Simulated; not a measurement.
# Bi4Au2, r2SCAN: a self-consistent calculation at fixed positions

Program: an electronic-structure code (development build), plane waves with its own PAW datasets. The cell is a known structure type with other elements put in, at an estimated volume, with no exact symmetry. It was generated, and needn't be a real material.

## Input

Lengths are in Å, energies in eV and positions fractional. Keys for the starting density, mixing and convergence are left out.

```yaml
crystal:
  lattice:
    - [-0.05601535, 4.27863919, -0.02444636]
    - [6.66101903, -2.22327641, 0.11105002]
    - [1.19901546, 0.01554157, -5.5410057]
  atoms:
    - { symbol: Bi, position: [0.146089, 0.362208, 0.776588] }
    - { symbol: Bi, position: [0.735499, 0.675754, 0.285508] }
    - { symbol: Bi, position: [0.574898, 0.099862, 0.288776] }
    - { symbol: Bi, position: [0.444513, 0.896054, 0.835304] }
    - { symbol: Au, position: [0.245885, 0.428009, 0.221929] }
    - { symbol: Au, position: [0.837716, 0.555574, 0.802001] }
kpoints:
  mp_grid: { grid: [5, 3, 3], shift: [0.0, 0.0, 0.0] }
magnetization:
  spin_polarized: false
scf:
  occupations: { method: fermi_dirac }
  lower_state_search: "off"
hamiltonian:
  pseudopotentials: { kind: paw }
  xc: r2scan
basis:
  ecutwfc: 500
```

## Result

- Free energy: -75966.7845 eV per cell, -12661.1307 eV per atom (its zero depends on the PAW datasets)
- Energy extrapolated to zero smearing: -75966.7376 eV per cell
- Valence electrons: 98
- k-points at the start of the run: 23
- Spin: not polarised

Electrons near each atom are the smooth valence density's integral over a sphere (radii in Å: Bi 1.40, Au 1.40). The spheres may overlap, only waves up to 11 Å⁻¹ are summed, and the values aren't ionic charges.

| Atom | Electrons |
|---|---|
| Bi 1 | 13.29 |
| Bi 2 | 13.07 |
| Bi 3 | 12.81 |
| Bi 4 | 12.81 |
| Au 5 | 18.20 |
| Au 6 | 18.31 |

Long-wave Fourier components of the smooth valence density, as its integral over the cell times exp(-iG·r), in electrons:

| h k l | d, Å | Re | Im |
|---|---|---|---|
| 0 1 0 | 6.502 | -24.7 | 0.33 |
| 0 0 1 | 5.558 | 10.7 | -1.83 |
| 0 1 1 | 4.708 | -10.5 | -1.53 |
| 1 -1 0 | 4.097 | -5.15 | 6.75 |
| 1 0 0 | 4.030 | -5.46 | 1.03 |
| 0 1 -1 | 3.865 | 0.89 | 4.78 |
| 1 -1 -1 | 3.382 | -11.8 | 14.6 |
| 1 0 1 | 3.379 | -0.14 | 8.32 |
| 0 2 0 | 3.251 | 15.8 | 3.52 |
| 1 -1 1 | 3.219 | 4.56 | -10.4 |
| 1 0 -1 | 3.158 | 2.13 | -16.1 |
| 1 -2 0 | 3.087 | -34.6 | -4.02 |
| 0 2 1 | 3.083 | -6.31 | 12.0 |
| 1 1 0 | 3.004 | -37.0 | -0.17 |

This state isn't known to be the ground state.
